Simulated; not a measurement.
# Co2O6Sr2, PBEsol +U: a self-consistent calculation at fixed positions

Program: an electronic-structure code (development build), plane waves with its own PAW datasets. The cell is a known structure type with other elements put in, at an estimated volume. It was generated, and needn't be a real material.

## Input

Lengths are in Å, energies in eV and positions fractional. Keys for the starting density, mixing and convergence are left out.

```yaml
crystal:
  lattice:
    - [3.81475118, 0.0, 0.0]
    - [0.0, 3.81475118, 0.0]
    - [0.0, 0.0, 7.62950236]
  symmetry: { detect: false, time_reversal: true }
  atoms:
    - { symbol: Co, position: [0.0, 0.0, 0.0], spin: 5.0 }
    - { symbol: Co, position: [0.0, 0.0, 0.5], spin: 5.0 }
    - { symbol: O, position: [0.5, 0.0, 0.0] }
    - { symbol: O, position: [0.5, 0.0, 0.5] }
    - { symbol: O, position: [0.0, 0.5, 0.0] }
    - { symbol: O, position: [0.0, 0.5, 0.5] }
    - { symbol: O, position: [0.0, 0.0, 0.25] }
    - { symbol: O, position: [0.0, 0.0, 0.75] }
    - { symbol: Sr, position: [0.5, 0.5, 0.25] }
    - { symbol: Sr, position: [0.5, 0.5, 0.75] }
kpoints:
  mp_grid: { grid: [5, 5, 3], shift: [0.5, 0.5, 0.5] }
magnetization:
  spin_polarized: true
scf:
  occupations: { method: fermi_dirac, width: 0.0154 }
hamiltonian:
  pseudopotentials: { kind: paw }
  xc: pbesol
  hubbard:
    projectors: all-electron-ortho-atomic
    sites: [{ species: Co, l: d, u_eff: 6.8 }]
basis:
  ecutwfc: 420
```

## Result

- Free energy: -20529.9605 eV per cell, -2052.9960 eV per atom (its zero depends on the PAW datasets)
- Energy extrapolated to zero smearing: -20529.9576 eV per cell
- Valence electrons: 90
- k-points at the start of the run: 38
- Spin: collinear
- Total spin moment of the cell: about 2.0 μB

Electrons near each atom are the smooth valence density's integral over a sphere (radii in Å: Co 1.39, O 0.95, Sr 1.40). The spheres may overlap, only waves up to 11 Å⁻¹ are summed, and the values aren't ionic charges. The spin moments are the program's own, from other spheres that don't overlap.

| Atom | Electrons | Spin moment, μB |
|---|---|---|
| Co 1 | 17.74 | 2.02 |
| Co 2 | 17.74 | 2.02 |
| O 3 | 5.62 | -0.38 |
| O 4 | 5.62 | -0.38 |
| O 5 | 5.62 | -0.38 |
| O 6 | 5.62 | -0.38 |
| O 7 | 5.62 | -0.36 |
| O 8 | 5.62 | -0.36 |
| Sr 9 | 8.12 | 0.01 |
| Sr 10 | 8.12 | 0.01 |

Long-wave Fourier components of the smooth valence density, as its integral over the cell times exp(-iG·r), in electrons:

| h k l | d, Å | Re | Im |
|---|---|---|---|
| 0 0 2 | 3.815 | 25.5 | 0.00 |
| 0 1 0 | 3.815 | 25.5 | 0.00 |
| 1 0 0 | 3.815 | 25.5 | 0.00 |
| 1 0 1 | 3.412 | -0.03 | 0.00 |
| 1 0 -1 | 3.412 | 0.03 | 0.00 |
| 0 1 2 | 2.697 | 23.1 | 0.00 |
| 0 1 -2 | 2.697 | 23.2 | 0.00 |
| 1 0 2 | 2.697 | 23.2 | 0.00 |
| 1 0 -2 | 2.697 | 23.2 | 0.00 |
| 1 1 0 | 2.697 | 23.2 | 0.00 |
| 1 -1 0 | 2.697 | 23.2 | 0.00 |
| 1 1 1 | 2.543 | 0.05 | 0.00 |
| 1 1 -1 | 2.543 | 0.08 | 0.00 |
| 1 -1 1 | 2.543 | -0.08 | 0.00 |

This state isn't known to be the ground state.
